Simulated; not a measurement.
# FeSnCo2, PBE: a self-consistent calculation at fixed positions

Program: an electronic-structure code (development build), plane waves with its own PAW datasets. The cell is a known structure type with other elements put in, at an estimated volume. It was generated, and needn't be a real material.

## Input

Lengths are in Å, energies in eV and positions fractional. Keys for the starting density, mixing and convergence are left out.

```yaml
crystal:
  lattice:
    - [0.0, 2.975834, 2.975834]
    - [2.975834, 0.0, 2.975834]
    - [2.975834, 2.975834, 0.0]
  atoms:
    - { symbol: Fe, position: [0.0, 0.0, 0.0] }
    - { symbol: Sn, position: [0.5, 0.5, 0.5] }
    - { symbol: Co, position: [0.25, 0.25, 0.25] }
    - { symbol: Co, position: [0.75, 0.75, 0.75] }
kpoints:
  mp_grid: { grid: [5, 5, 5], shift: [0.0, 0.0, 0.0] }
magnetization:
  spin_polarized: false
scf:
  occupations: { method: gaussian, width: 0.1424 }
  lower_state_search: "off"
hamiltonian:
  pseudopotentials: { kind: paw }
  xc: pbe
basis:
  ecutwfc: 420
```

## Result

- Free energy: -20755.5691 eV per cell, -5188.8923 eV per atom (its zero depends on the PAW datasets)
- Energy extrapolated to zero smearing: -20755.4886 eV per cell
- Valence electrons: 64
- k-points at the start of the run: 10
- Spin: not polarised

Electrons near each atom are the smooth valence density's integral over a sphere (radii in Å: Fe 1.40, Sn 1.40, Co 1.39). The spheres may overlap, only waves up to 11 Å⁻¹ are summed, and the values aren't ionic charges.

| Atom | Electrons |
|---|---|
| Fe 1 | 15.82 |
| Sn 2 | 12.69 |
| Co 3 | 16.93 |
| Co 4 | 16.93 |

Long-wave Fourier components of the smooth valence density, as its integral over the cell times exp(-iG·r), in electrons:

| h k l | d, Å | Re | Im |
|---|---|---|---|
| 0 0 1 | 3.436 | 3.22 | 0.00 |
| 0 1 0 | 3.436 | 3.22 | 0.00 |
| 1 0 0 | 3.436 | 3.22 | 0.00 |
| 1 1 1 | 3.436 | 3.22 | 0.00 |
| 0 1 1 | 2.976 | -5.66 | 0.00 |
| 1 0 1 | 2.976 | -5.66 | 0.00 |
| 1 1 0 | 2.976 | -5.66 | 0.00 |
| 0 1 -1 | 2.104 | 34.3 | 0.00 |
| 1 0 -1 | 2.104 | 34.3 | 0.00 |
| 1 1 2 | 2.104 | 34.3 | 0.00 |
| 1 2 1 | 2.104 | 34.3 | 0.00 |
| 1 -1 0 | 2.104 | 34.3 | 0.00 |
| 2 1 1 | 2.104 | 34.3 | 0.00 |
| 0 1 2 | 1.794 | 3.01 | 0.00 |

This state isn't known to be the ground state.
